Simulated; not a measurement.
# C2SnRb2, PBE: a self-consistent calculation at fixed positions

Program: an electronic-structure code (development build), plane waves with its own PAW datasets. The cell is a known structure type with other elements put in, then strained and with its atoms displaced. It was generated, and needn't be a real material.

## Input

Lengths are in Å, energies in eV and positions fractional. Keys for the starting density, mixing and convergence are left out.

```yaml
crystal:
  lattice:
    - [5.584504, -0.00087, 0.014761]
    - [-2.793006, 4.872773, 0.012683]
    - [0.014364, 0.022544, 5.437128]
  atoms:
    - { symbol: C, position: [0.996402, 0.997567, 0.377008] }
    - { symbol: C, position: [0.005815, 0.998426, 0.620297] }
    - { symbol: Sn, position: [0.999765, 0.997479, 0.000816] }
    - { symbol: Rb, position: [0.337597, 0.670665, 0.273389] }
    - { symbol: Rb, position: [0.671205, 0.338484, 0.720898] }
kpoints:
  mp_grid: { grid: [4, 4, 4], shift: [0.5, 0.0, 0.5] }
magnetization:
  spin_polarized: false
scf:
  occupations: { method: fermi_dirac }
  lower_state_search: "off"
hamiltonian:
  pseudopotentials: { kind: paw }
  xc: pbe
basis:
  ecutwfc: 420
```

## Result

- Free energy: -13056.9271 eV per cell, -2611.3854 eV per atom (its zero depends on the PAW datasets)
- Energy extrapolated to zero smearing: -13056.8944 eV per cell
- Valence electrons: 40
- k-points at the start of the run: 32
- Spin: not polarised

Electrons near each atom are the smooth valence density's integral over a sphere (radii in Å: C 1.06, Sn 1.40, Rb 1.40). The spheres may overlap, only waves up to 11 Å⁻¹ are summed, and the values aren't ionic charges.

| Atom | Electrons |
|---|---|
| C 1 | 4.11 |
| C 2 | 4.09 |
| Sn 3 | 12.55 |
| Rb 4 | 7.47 |
| Rb 5 | 7.47 |

Long-wave Fourier components of the smooth valence density, as its integral over the cell times exp(-iG·r), in electrons:

| h k l | d, Å | Re | Im |
|---|---|---|---|
| 0 0 1 | 5.437 | 4.55 | -0.14 |
| 0 1 0 | 4.872 | 11.4 | 0.44 |
| 1 -1 0 | 4.846 | 11.4 | -0.30 |
| 1 0 0 | 4.845 | 11.4 | 0.15 |
| 0 1 1 | 3.643 | 15.0 | -0.09 |
| 1 0 1 | 3.633 | -2.48 | 0.04 |
| 1 -1 1 | 3.618 | 15.1 | 0.04 |
| 1 -1 -1 | 3.617 | -2.68 | 0.16 |
| 0 1 -1 | 3.614 | -2.55 | 0.55 |
| 1 0 -1 | 3.601 | 14.8 | -0.31 |
| 1 -2 0 | 2.808 | 19.5 | -0.14 |
| 1 1 0 | 2.807 | 19.4 | -0.27 |
| 2 -1 0 | 2.792 | 19.3 | -0.41 |
| 0 0 2 | 2.719 | 0.80 | -0.32 |

This state isn't known to be the ground state.
